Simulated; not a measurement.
# AgZr2Au3, PBE0: a self-consistent calculation at fixed positions

Program: an electronic-structure code (development build), plane waves with its own PAW datasets. The cell is a known structure type with other elements put in, at an estimated volume. It was generated, and needn't be a real material.

## Input

Lengths are in Å, energies in eV and positions fractional. Keys for the starting density, mixing and convergence are left out.

```yaml
crystal:
  lattice:
    - [3.649968, 0.0, 0.0]
    - [0.0, 3.649968, 0.0]
    - [0.0, 0.0, 8.05607]
  atoms:
    - { symbol: Ag, position: [0.0, 0.0, 0.0] }
    - { symbol: Zr, position: [0.0, 0.5, 0.7365] }
    - { symbol: Zr, position: [0.5, 0.0, 0.2635] }
    - { symbol: Au, position: [0.5, 0.5, 0.0] }
    - { symbol: Au, position: [0.0, 0.5, 0.3835] }
    - { symbol: Au, position: [0.5, 0.0, 0.6165] }
kpoints:
  mp_grid: { grid: [3, 3, 1], shift: [0, 0, 0] }
magnetization:
  spin_polarized: false
scf:
  occupations: { method: cold, width: 0.0281 }
hamiltonian:
  pseudopotentials: { kind: paw }
  xc: pbe0
basis:
  ecutwfc: 420
```

## Result

The hybrid ran on the mesh above. Its free energy and density were then corrected to a 5×5×3 mesh, by adding the change that a PBE run showed between the two meshes.

- Free energy: -55412.4712 eV per cell, -9235.4119 eV per atom (its zero depends on the PAW datasets)
- Valence electrons: 100
- k-points at the start of the run: 3
- Spin: not polarised

Electrons near each atom are the smooth valence density's integral over a sphere (radii in Å: Ag 1.40, Zr 1.40, Au 1.40). The spheres may overlap, only waves up to 11 Å⁻¹ are summed, and the values aren't ionic charges.

| Atom | Electrons |
|---|---|
| Ag 1 | 18.59 |
| Zr 2 | 10.10 |
| Zr 3 | 10.10 |
| Au 4 | 18.26 |
| Au 5 | 18.08 |
| Au 6 | 18.08 |

Long-wave Fourier components of the smooth valence density, as its integral over the cell times exp(-iG·r), in electrons:

| h k l | d, Å | Re | Im |
|---|---|---|---|
| 0 0 1 | 8.056 | 7.38 | 0.00 |
| 0 0 2 | 4.028 | 17.0 | 0.00 |
| 0 1 0 | 3.650 | 0.67 | 0.00 |
| 1 0 0 | 3.650 | 0.67 | 0.00 |
| 0 1 1 | 3.325 | 0.77 | 4.06 |
| 0 1 -1 | 3.325 | 0.77 | -4.06 |
| 1 0 1 | 3.325 | 0.77 | -4.06 |
| 1 0 -1 | 3.325 | 0.77 | 4.06 |
| 0 1 2 | 2.705 | 1.05 | -19.3 |
| 0 1 -2 | 2.705 | 1.05 | 19.3 |
| 1 0 2 | 2.705 | 1.05 | 19.3 |
| 1 0 -2 | 2.705 | 1.05 | -19.3 |
| 0 0 3 | 2.685 | 37.0 | 0.00 |
| 1 1 0 | 2.581 | -8.49 | 0.00 |

This state isn't known to be the ground state.
